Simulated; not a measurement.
# Li4H4Rh, PBE: a self-consistent calculation at fixed positions

Program: an electronic-structure code (development build), plane waves with its own PAW datasets. The cell matches entry 4344313 of the Crystallography Open Database, at 0.987 times its volume per atom.

## Input

Lengths are in Å, energies in eV and positions fractional. Keys for the starting density, mixing and convergence are left out.

```yaml
crystal:
  lattice:
    - [0.0, 0.0, 4.095439]
    - [3.155469, -3.155469, 2.047719]
    - [3.155469, 3.155469, -2.047719]
  atoms:
    - { symbol: Li, position: [0.211, 0.184, 0.606] }
    - { symbol: Li, position: [0.395, 0.394, 0.184] }
    - { symbol: Li, position: [0.789, 0.816, 0.394] }
    - { symbol: Li, position: [0.605, 0.606, 0.816] }
    - { symbol: H, position: [0.292, 0.774, 0.358] }
    - { symbol: H, position: [0.066, 0.642, 0.774] }
    - { symbol: H, position: [0.708, 0.226, 0.642] }
    - { symbol: H, position: [0.934, 0.358, 0.226] }
    - { symbol: Rh, position: [0.0, 0.0, 0.0] }
kpoints:
  mp_grid: { grid: [5, 4, 4], shift: [0.0, 0.5, 0.5] }
magnetization:
  spin_polarized: false
scf:
  occupations: { method: fermi_dirac }
  lower_state_search: "off"
hamiltonian:
  pseudopotentials: { kind: paw }
  xc: pbe
basis:
  ecutwfc: 420
```

## Result

- Free energy: -7288.4521 eV per cell, -809.8280 eV per atom (its zero depends on the PAW datasets)
- Energy extrapolated to zero smearing: -7288.4220 eV per cell
- Valence electrons: 33
- k-points at the start of the run: 40
- Spin: not polarised

Electrons near each atom are the smooth valence density's integral over a sphere (radii in Å: Li 1.40, H 0.66, Rh 1.40). The spheres may overlap, only waves up to 11 Å⁻¹ are summed, and the values aren't ionic charges.

| Atom | Electrons |
|---|---|
| Li 1 | 2.87 |
| Li 2 | 2.87 |
| Li 3 | 2.87 |
| Li 4 | 2.87 |
| H 5 | 0.65 |
| H 6 | 0.65 |
| H 7 | 0.65 |
| H 8 | 0.65 |
| Rh 9 | 16.23 |

Long-wave Fourier components of the smooth valence density, as its integral over the cell times exp(-iG·r), in electrons:

| h k l | d, Å | Re | Im |
|---|---|---|---|
| 0 0 1 | 4.463 | 11.2 | 0.00 |
| 0 1 0 | 4.463 | 11.2 | 0.00 |
| 1 0 0 | 3.436 | 10.6 | 0.00 |
| 1 0 -1 | 3.436 | 10.6 | 0.00 |
| 1 1 0 | 3.436 | 10.6 | 0.00 |
| 1 1 -1 | 3.436 | 10.6 | 0.00 |
| 0 1 -1 | 3.155 | 8.49 | 0.00 |
| 0 1 1 | 3.155 | 8.49 | 0.00 |
| 1 0 1 | 2.324 | 6.52 | 0.00 |
| 1 -1 0 | 2.324 | 12.5 | 0.00 |
| 1 1 1 | 2.324 | 12.5 | 0.00 |
| 1 -1 -1 | 2.324 | 6.52 | 0.00 |
| 1 0 -2 | 2.324 | 12.5 | 0.00 |
| 1 1 -2 | 2.324 | 6.52 | 0.00 |

This state isn't known to be the ground state.
